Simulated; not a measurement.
# Ni4Ga4, r2SCAN: a self-consistent calculation at fixed positions

Program: an electronic-structure code (development build), plane waves with its own PAW datasets. The cell is a known structure type with other elements put in, then strained and with its atoms displaced. It was generated, and needn't be a real material.

## Input

Lengths are in Å, energies in eV and positions fractional. Keys for the starting density, mixing and convergence are left out.

```yaml
crystal:
  lattice:
    - [5.829944, 0.026099, 0.018982]
    - [0.024168, 5.423615, -0.021437]
    - [0.011198, -0.013657, 3.443277]
  atoms:
    - { symbol: Ni, position: [0.18218, 0.976866, 0.289757] }
    - { symbol: Ni, position: [0.857289, 0.974564, 0.766596] }
    - { symbol: Ni, position: [0.680223, 0.551658, 0.752916] }
    - { symbol: Ni, position: [0.35105, 0.512538, 0.248598] }
    - { symbol: Ga, position: [0.598654, 0.238277, 0.162213] }
    - { symbol: Ga, position: [0.384103, 0.786617, 0.777815] }
    - { symbol: Ga, position: [0.043528, 0.358935, 0.714403] }
    - { symbol: Ga, position: [0.922856, 0.683934, 0.252387] }
kpoints:
  mp_grid: { grid: [3, 4, 5], shift: [0.0, 0.0, 0.5] }
magnetization:
  spin_polarized: false
scf:
  occupations: { method: fermi_dirac, width: 0.0188 }
  lower_state_search: "off"
hamiltonian:
  pseudopotentials: { kind: paw }
  xc: r2scan
basis:
  ecutwfc: 500
```

## Result

- Free energy: -38542.0436 eV per cell, -4817.7554 eV per atom (its zero depends on the PAW datasets)
- Energy extrapolated to zero smearing: -38542.0426 eV per cell
- Valence electrons: 124
- k-points at the start of the run: 31
- Spin: not polarised

Electrons near each atom are the smooth valence density's integral over a sphere (radii in Å: Ni 1.38, Ga 1.40). The spheres may overlap, only waves up to 11 Å⁻¹ are summed, and the values aren't ionic charges.

| Atom | Electrons |
|---|---|
| Ni 1 | 17.88 |
| Ni 2 | 17.84 |
| Ni 3 | 18.24 |
| Ni 4 | 18.17 |
| Ga 5 | 12.34 |
| Ga 6 | 12.62 |
| Ga 7 | 12.26 |
| Ga 8 | 12.65 |

Long-wave Fourier components of the smooth valence density, as its integral over the cell times exp(-iG·r), in electrons:

| h k l | d, Å | Re | Im |
|---|---|---|---|
| 1 0 0 | 5.830 | 3.64 | 0.80 |
| 0 1 0 | 5.423 | -7.84 | 12.9 |
| 1 1 0 | 3.989 | 21.2 | -2.96 |
| 1 -1 0 | 3.953 | 15.6 | -5.33 |
| 0 0 1 | 3.443 | 2.83 | 1.44 |
| 1 0 1 | 2.973 | -36.6 | 11.9 |
| 1 0 -1 | 2.956 | 21.0 | 1.11 |
| 0 1 -1 | 2.917 | 4.35 | -2.43 |
| 2 0 0 | 2.915 | -7.79 | 8.74 |
| 0 1 1 | 2.896 | -4.88 | -1.40 |
| 0 2 0 | 2.712 | 24.1 | 2.63 |
| 1 -1 1 | 2.610 | -29.3 | 1.71 |
| 1 1 -1 | 2.608 | -20.4 | 14.3 |
| 1 1 1 | 2.605 | 27.8 | -0.09 |

This state isn't known to be the ground state.
